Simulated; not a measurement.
# Na2O2C2N2, r2SCAN: a self-consistent calculation at fixed positions

Program: an electronic-structure code (development build), plane waves with its own PAW datasets. The cell is strained, with displaced atoms. It was generated, and needn't be a real material.

## Input

Lengths are in Å, energies in eV and positions fractional. Keys for the starting density, mixing and convergence are left out.

```yaml
crystal:
  lattice:
    - [2.359977, -4.962741, -3.061294]
    - [-0.034636, 1.933994, -3.090518]
    - [5.461978, -0.028385, 0.044405]
  atoms:
    - { symbol: Na, position: [0.990507, 0.488124, 0.512406] }
    - { symbol: Na, position: [0.504428, 0.993039, 0.46403] }
    - { symbol: O, position: [0.086272, 0.996936, 0.752827] }
    - { symbol: O, position: [0.578348, 0.507869, 0.752585] }
    - { symbol: C, position: [0.025038, 0.004916, 0.966206] }
    - { symbol: C, position: [0.519367, 0.498538, 0.989033] }
    - { symbol: "N", position: [0.422864, 0.514158, 0.233179] }
    - { symbol: "N", position: [0.933076, 0.987179, 0.245317] }
kpoints:
  mp_grid: { grid: [3, 5, 4], shift: [0.5, 0.0, 0.0] }
magnetization:
  spin_polarized: false
scf:
  occupations: { method: fermi_dirac }
  lower_state_search: "off"
hamiltonian:
  pseudopotentials: { kind: paw }
  xc: r2scan
basis:
  ecutwfc: 500
```

## Result

- Free energy: -5387.7693 eV per cell, -673.4712 eV per atom (its zero depends on the PAW datasets)
- Energy extrapolated to zero smearing: -5387.7693 eV per cell
- Valence electrons: 48
- k-points at the start of the run: 31
- Spin: not polarised

Electrons near each atom are the smooth valence density's integral over a sphere (radii in Å: Na 1.40, O 0.95, C 1.06, N 1.02). The spheres may overlap, only waves up to 11 Å⁻¹ are summed, and the values aren't ionic charges.

| Atom | Electrons |
|---|---|
| Na 1 | 8.31 |
| Na 2 | 8.32 |
| O 3 | 6.25 |
| O 4 | 6.03 |
| C 5 | 5.56 |
| C 6 | 5.40 |
| N 7 | 5.23 |
| N 8 | 4.89 |

Long-wave Fourier components of the smooth valence density, as its integral over the cell times exp(-iG·r), in electrons:

| h k l | d, Å | Re | Im |
|---|---|---|---|
| 1 0 0 | 5.831 | -0.06 | 0.12 |
| 0 0 1 | 5.062 | -8.58 | 1.26 |
| 1 0 1 | 4.822 | -0.46 | 1.41 |
| 0 1 0 | 3.645 | -0.04 | 0.69 |
| 1 0 -1 | 3.264 | -0.48 | -2.92 |
| 1 -1 0 | 3.094 | 5.05 | -1.23 |
| 1 1 0 | 3.087 | 5.01 | -3.22 |
| 2 0 1 | 3.074 | 4.49 | -1.46 |
| 0 1 -1 | 2.982 | -0.54 | 1.90 |
| 0 1 1 | 2.935 | 0.23 | -1.50 |
| 1 -1 1 | 2.933 | 24.8 | 2.30 |
| 2 0 0 | 2.915 | 25.6 | -2.92 |
| 1 1 1 | 2.883 | 24.7 | 3.54 |
| 1 0 2 | 2.725 | 0.26 | -2.06 |

This state isn't known to be the ground state.
